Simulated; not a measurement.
# RhMn3N, PBE0: a self-consistent calculation at fixed positions

Program: an electronic-structure code (development build), plane waves with its own PAW datasets. The cell matches entry 1009048 of the Crystallography Open Database, at 1.044 times its volume per atom.

## Input

Lengths are in Å, energies in eV and positions fractional. Keys for the starting density, mixing and convergence are left out.

```yaml
crystal:
  lattice:
    - [3.995237, 0.0, 0.0]
    - [0.0, 3.995237, 0.0]
    - [0.0, 0.0, 3.995237]
  atoms:
    - { symbol: Rh, position: [0.0, 0.0, 0.0] }
    - { symbol: Mn, position: [0.0, 0.5, 0.5] }
    - { symbol: Mn, position: [0.5, 0.0, 0.5] }
    - { symbol: Mn, position: [0.5, 0.5, 0.0] }
    - { symbol: "N", position: [0.5, 0.5, 0.5] }
kpoints:
  mp_grid: { grid: [3, 3, 3], shift: [0, 0, 0] }
magnetization:
  spin_polarized: false
scf:
  occupations: { method: cold, width: 0.0497 }
hamiltonian:
  pseudopotentials: { kind: paw }
  xc: pbe0
basis:
  ecutwfc: 420
```

## Result

The hybrid ran on the mesh above. Its free energy and density were then corrected to a 5×5×5 mesh, by adding the change that a PBE run showed between the two meshes.

- Free energy: -18474.2285 eV per cell, -3694.8457 eV per atom (its zero depends on the PAW datasets)
- Valence electrons: 67
- k-points at the start of the run: 4
- Spin: not polarised

Electrons near each atom are the smooth valence density's integral over a sphere (radii in Å: Rh 1.40, Mn 1.40, N 1.02). The spheres may overlap, only waves up to 11 Å⁻¹ are summed, and the values aren't ionic charges.

| Atom | Electrons |
|---|---|
| Rh 1 | 16.09 |
| Mn 2 | 14.68 |
| Mn 3 | 14.68 |
| Mn 4 | 14.68 |
| N 5 | 5.05 |

Long-wave Fourier components of the smooth valence density, as its integral over the cell times exp(-iG·r), in electrons:

| h k l | d, Å | Re | Im |
|---|---|---|---|
| 0 0 1 | 3.995 | -2.86 | 0.00 |
| 0 1 0 | 3.995 | -2.86 | 0.00 |
| 1 0 0 | 3.995 | -2.86 | 0.00 |
| 0 1 1 | 2.825 | 3.24 | 0.00 |
| 0 1 -1 | 2.825 | 3.24 | 0.00 |
| 1 0 1 | 2.825 | 3.24 | 0.00 |
| 1 0 -1 | 2.825 | 3.24 | 0.00 |
| 1 1 0 | 2.825 | 3.24 | 0.00 |
| 1 -1 0 | 2.825 | 3.24 | 0.00 |
| 1 1 1 | 2.307 | 31.0 | 0.00 |
| 1 1 -1 | 2.307 | 31.0 | 0.00 |
| 1 -1 1 | 2.307 | 31.0 | 0.00 |
| 1 -1 -1 | 2.307 | 31.0 | 0.00 |
| 0 0 2 | 1.998 | 30.9 | 0.00 |

This state isn't known to be the ground state.
